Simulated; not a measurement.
# Hf2Ge2Te, a composed functional: a self-consistent calculation at fixed positions

Program: an electronic-structure code (development build), plane waves with its own PAW datasets. The cell is a crystal's, with a point defect. It was generated, and needn't be a real material.

## Input

Lengths are in Å, energies in eV and positions fractional. Keys for the starting density, mixing and convergence are left out.

```yaml
crystal:
  lattice:
    - [3.759709, 0.022896, -0.156827]
    - [0.022896, 3.644183, 0.008289]
    - [-0.415784, 0.021976, 9.943747]
  atoms:
    - { symbol: Hf, position: [0.010695, 0.504544, 0.218888] }
    - { symbol: Hf, position: [0.510546, 0.953355, 0.779848] }
    - { symbol: Ge, position: [0.979707, 0.027701, 0.002783] }
    - { symbol: Ge, position: [0.484693, 0.536869, 0.005806] }
    - { symbol: Te, position: [0.466704, 0.018925, 0.364577] }
kpoints:
  mp_grid: { grid: [5, 5, 2], shift: [0.0, 0.0, 0.5] }
magnetization:
  spin_polarized: false
scf:
  occupations: { method: gaussian, width: 0.0163 }
  lower_state_search: "off"
hamiltonian:
  pseudopotentials: { kind: paw }
  xc: { exchange: r2scan, correlation: pbe }
basis:
  ecutwfc: 500
```

## Result

- Free energy: -47061.0410 eV per cell, -9412.2082 eV per atom (its zero depends on the PAW datasets)
- Energy extrapolated to zero smearing: -47061.0407 eV per cell
- Valence electrons: 96
- k-points at the start of the run: 25
- Spin: not polarised

Electrons near each atom are the smooth valence density's integral over a sphere (radii in Å: Hf 1.40, Ge 1.40, Te 1.40). The spheres may overlap, only waves up to 11 Å⁻¹ are summed, and the values aren't ionic charges.

| Atom | Electrons |
|---|---|
| Hf 1 | 23.88 |
| Hf 2 | 23.63 |
| Ge 3 | 13.25 |
| Ge 4 | 13.25 |
| Te 5 | 14.24 |

Long-wave Fourier components of the smooth valence density, as its integral over the cell times exp(-iG·r), in electrons:

| h k l | d, Å | Re | Im |
|---|---|---|---|
| 0 0 1 | 9.918 | 26.3 | -12.1 |
| 0 0 2 | 4.959 | -18.3 | 11.2 |
| 1 0 0 | 3.750 | -10.7 | -1.98 |
| 0 1 0 | 3.644 | 9.93 | 5.40 |
| 1 0 -1 | 3.608 | 11.4 | 31.2 |
| 0 1 1 | 3.426 | -12.6 | 30.7 |
| 0 1 -1 | 3.415 | -1.33 | -25.5 |
| 1 0 1 | 3.414 | 2.63 | -26.8 |
| 0 0 3 | 3.306 | 8.42 | -7.47 |
| 1 0 -2 | 3.119 | 0.10 | 23.2 |
| 0 1 2 | 2.944 | -0.87 | 17.9 |
| 0 1 -2 | 2.929 | 0.13 | -26.4 |
| 1 0 2 | 2.878 | 2.19 | -20.6 |
| 1 1 0 | 2.630 | -21.4 | -4.39 |

This state isn't known to be the ground state.
